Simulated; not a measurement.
# Mn3N, r2SCAN0: a self-consistent calculation at fixed positions

Program: an electronic-structure code (development build), plane waves with its own PAW datasets. The cell is a known structure type with other elements put in, at an estimated volume. It was generated, and needn't be a real material.

## Input

Lengths are in Å, energies in eV and positions fractional. Keys for the starting density, mixing and convergence are left out.

```yaml
crystal:
  lattice:
    - [3.85554, 0.0, 0.0]
    - [0.0, 3.85554, 0.0]
    - [0.0, 0.0, 3.85554]
  atoms:
    - { symbol: Mn, position: [0.5, 0.0, 0.0] }
    - { symbol: Mn, position: [0.0, 0.5, 0.0] }
    - { symbol: Mn, position: [0.0, 0.0, 0.5] }
    - { symbol: "N", position: [0.0, 0.0, 0.0] }
kpoints:
  mp_grid: { grid: [3, 3, 3], shift: [0, 0, 0] }
magnetization:
  spin_polarized: false
scf:
  occupations: { method: fermi_dirac }
hamiltonian:
  pseudopotentials: { kind: paw }
  xc: r2scan0
basis:
  ecutwfc: 500
```

## Result

The hybrid ran on the mesh above. Its free energy and density were then corrected to a 5×5×5 mesh, by adding the change that an r2SCAN run showed between the two meshes.

- Free energy: -12082.4848 eV per cell, -3020.6212 eV per atom (its zero depends on the PAW datasets)
- Valence electrons: 50
- k-points at the start of the run: 4
- Spin: not polarised

Electrons near each atom are the smooth valence density's integral over a sphere (radii in Å: Mn 1.40, N 1.02). The spheres may overlap, only waves up to 11 Å⁻¹ are summed, and the values aren't ionic charges.

| Atom | Electrons |
|---|---|
| Mn 1 | 14.85 |
| Mn 2 | 14.85 |
| Mn 3 | 14.85 |
| N 4 | 5.23 |

Long-wave Fourier components of the smooth valence density, as its integral over the cell times exp(-iG·r), in electrons:

| h k l | d, Å | Re | Im |
|---|---|---|---|
| 0 0 1 | 3.856 | 15.6 | 0.00 |
| 0 1 0 | 3.856 | 15.6 | 0.00 |
| 1 0 0 | 3.856 | 15.6 | 0.00 |
| 0 1 1 | 2.726 | -6.61 | 0.00 |
| 0 1 -1 | 2.726 | -6.61 | 0.00 |
| 1 0 1 | 2.726 | -6.61 | 0.00 |
| 1 0 -1 | 2.726 | -6.61 | 0.00 |
| 1 1 0 | 2.726 | -6.61 | 0.00 |
| 1 -1 0 | 2.726 | -6.61 | 0.00 |
| 1 1 1 | 2.226 | -22.4 | 0.00 |
| 1 1 -1 | 2.226 | -22.4 | 0.00 |
| 1 -1 1 | 2.226 | -22.4 | 0.00 |
| 1 -1 -1 | 2.226 | -22.4 | 0.00 |
| 0 0 2 | 1.928 | 23.7 | 0.00 |

This state isn't known to be the ground state.
